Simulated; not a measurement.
# Ni2Te2, a composed functional: a self-consistent calculation at fixed positions

Program: an electronic-structure code (development build), plane waves with its own PAW datasets. The cell matches entry 1537872 of the Crystallography Open Database, at 0.990 times its volume per atom.

## Input

Lengths are in Å, energies in eV and positions fractional. Keys for the starting density, mixing and convergence are left out.

```yaml
crystal:
  lattice:
    - [1.975147, 3.42105, 0.0]
    - [-1.975147, 3.42105, 0.0]
    - [0.0, 0.0, 5.332497]
  atoms:
    - { symbol: Ni, position: [0.0, 0.0, 0.0] }
    - { symbol: Ni, position: [0.0, 0.0, 0.5] }
    - { symbol: Te, position: [0.3333, 0.3334, 0.25] }
    - { symbol: Te, position: [0.6666, 0.6667, 0.75] }
kpoints:
  mp_grid: { grid: [3, 3, 2], shift: [0, 0, 0] }
magnetization:
  spin_polarized: false
scf:
  occupations: { method: fermi_dirac }
hamiltonian:
  pseudopotentials: { kind: paw }
  xc:
    exchange: hjs_pbesol
    correlation: pbesol
    exx: { coeff: 0.201, omega: 0.196 }
basis:
  ecutwfc: 420
```

## Result

The hybrid ran on the mesh above. Its free energy and density were then corrected to a 5×5×4 mesh, by adding the change that a PBEsol run showed between the two meshes.

- Free energy: -25467.7974 eV per cell, -6366.9494 eV per atom (its zero depends on the PAW datasets)
- Valence electrons: 68
- k-points at the start of the run: 8
- Spin: not polarised

Electrons near each atom are the smooth valence density's integral over a sphere (radii in Å: Ni 1.38, Te 1.40). The spheres may overlap, only waves up to 11 Å⁻¹ are summed, and the values aren't ionic charges.

| Atom | Electrons |
|---|---|
| Ni 1 | 17.85 |
| Ni 2 | 17.85 |
| Te 3 | 14.17 |
| Te 4 | 14.17 |

Long-wave Fourier components of the smooth valence density, as its integral over the cell times exp(-iG·r), in electrons:

| h k l | d, Å | Re | Im |
|---|---|---|---|
| 0 1 0 | 3.421 | 18.6 | 0.00 |
| 1 0 0 | 3.421 | 18.6 | 0.00 |
| 1 1 0 | 3.421 | 18.6 | 0.00 |
| 0 1 1 | 2.879 | -15.6 | 0.00 |
| 0 1 -1 | 2.879 | 15.6 | 0.00 |
| 1 0 1 | 2.879 | -15.6 | 0.00 |
| 1 0 -1 | 2.879 | 15.6 | 0.00 |
| 1 1 1 | 2.879 | 15.6 | 0.00 |
| 1 1 -1 | 2.879 | -15.6 | 0.00 |
| 0 0 2 | 2.666 | 8.97 | 0.00 |
| 0 1 2 | 2.103 | 28.3 | 0.00 |
| 0 1 -2 | 2.103 | 28.3 | 0.00 |
| 1 0 2 | 2.103 | 28.3 | 0.00 |
| 1 0 -2 | 2.103 | 28.3 | 0.00 |

This state isn't known to be the ground state.
